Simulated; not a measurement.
# Br2Cd4As6, r2SCAN: a self-consistent calculation at fixed positions

Program: an electronic-structure code (development build), plane waves with its own PAW datasets. The cell is disordered. It was generated, and needn't be a real material.

## Input

Lengths are in Å, energies in eV and positions fractional. Keys for the starting density, mixing and convergence are left out.

```yaml
crystal:
  lattice:
    - [6.209434, -1.120083, 1.320003]
    - [-1.008549, 6.387114, 0.82853]
    - [0.150776, 0.072712, 7.914441]
  atoms:
    - { symbol: Br, position: [0.097843, 0.604286, 0.716583] }
    - { symbol: Br, position: [0.348921, 0.319129, 0.670444] }
    - { symbol: Cd, position: [0.130023, 0.051076, 0.442073] }
    - { symbol: Cd, position: [0.16958, 0.310742, 0.061061] }
    - { symbol: Cd, position: [0.644657, 0.253656, 0.898174] }
    - { symbol: Cd, position: [0.935527, 0.937977, 0.875793] }
    - { symbol: As, position: [0.451301, 0.773383, 0.873685] }
    - { symbol: As, position: [0.667116, 0.093676, 0.554741] }
    - { symbol: As, position: [0.7343, 0.379929, 0.230408] }
    - { symbol: As, position: [0.792767, 0.602065, 0.508616] }
    - { symbol: As, position: [0.453364, 0.644203, 0.277216] }
    - { symbol: As, position: [0.108883, 0.771205, 0.169137] }
kpoints:
  mp_grid: { grid: [3, 3, 3], shift: [0.5, 0.5, 0.0] }
magnetization:
  spin_polarized: false
scf:
  occupations: { method: gaussian, width: 0.0717 }
  lower_state_search: "off"
hamiltonian:
  pseudopotentials: { kind: paw }
  xc: r2scan
basis:
  ecutwfc: 500
```

## Result

- Free energy: -67841.5406 eV per cell, -5653.4617 eV per atom (its zero depends on the PAW datasets)
- Energy extrapolated to zero smearing: -67841.5300 eV per cell
- Valence electrons: 184
- k-points at the start of the run: 14
- Spin: not polarised

Electrons near each atom are the smooth valence density's integral over a sphere (radii in Å: Br 1.40, Cd 1.40, As 1.40). The spheres may overlap, only waves up to 11 Å⁻¹ are summed, and the values aren't ionic charges.

| Atom | Electrons |
|---|---|
| Br 1 | 6.09 |
| Br 2 | 6.13 |
| Cd 3 | 18.56 |
| Cd 4 | 18.58 |
| Cd 5 | 18.58 |
| Cd 6 | 18.57 |
| As 7 | 13.76 |
| As 8 | 13.69 |
| As 9 | 13.76 |
| As 10 | 13.70 |
| As 11 | 13.63 |
| As 12 | 13.76 |

Long-wave Fourier components of the smooth valence density, as the integral over the cell of the density times exp(-iG·r), in electrons:

| h k l | d, Å | Re | Im |
|---|---|---|---|
| 0 0 1 | 7.543 | 12.7 | -2.50 |
| 0 1 0 | 6.090 | 5.76 | -6.51 |
| 1 0 0 | 5.925 | 7.91 | 6.16 |
| 1 0 1 | 5.443 | -15.3 | -18.4 |
| 0 1 1 | 5.324 | -1.61 | 15.8 |
| 1 -1 0 | 5.203 | 7.41 | -10.3 |
| 1 -1 1 | 4.408 | -13.8 | 12.7 |
| 0 1 -1 | 4.312 | -9.24 | -26.4 |
| 1 -1 -1 | 4.168 | 1.36 | 20.7 |
| 1 0 -1 | 4.139 | 16.1 | -3.90 |
| 1 1 1 | 3.780 | -16.4 | 7.62 |
| 0 0 2 | 3.772 | 13.3 | 18.7 |
| 1 1 0 | 3.677 | 30.5 | -1.67 |
| 1 0 2 | 3.672 | 0.03 | -7.03 |

This state isn't known to be the ground state.
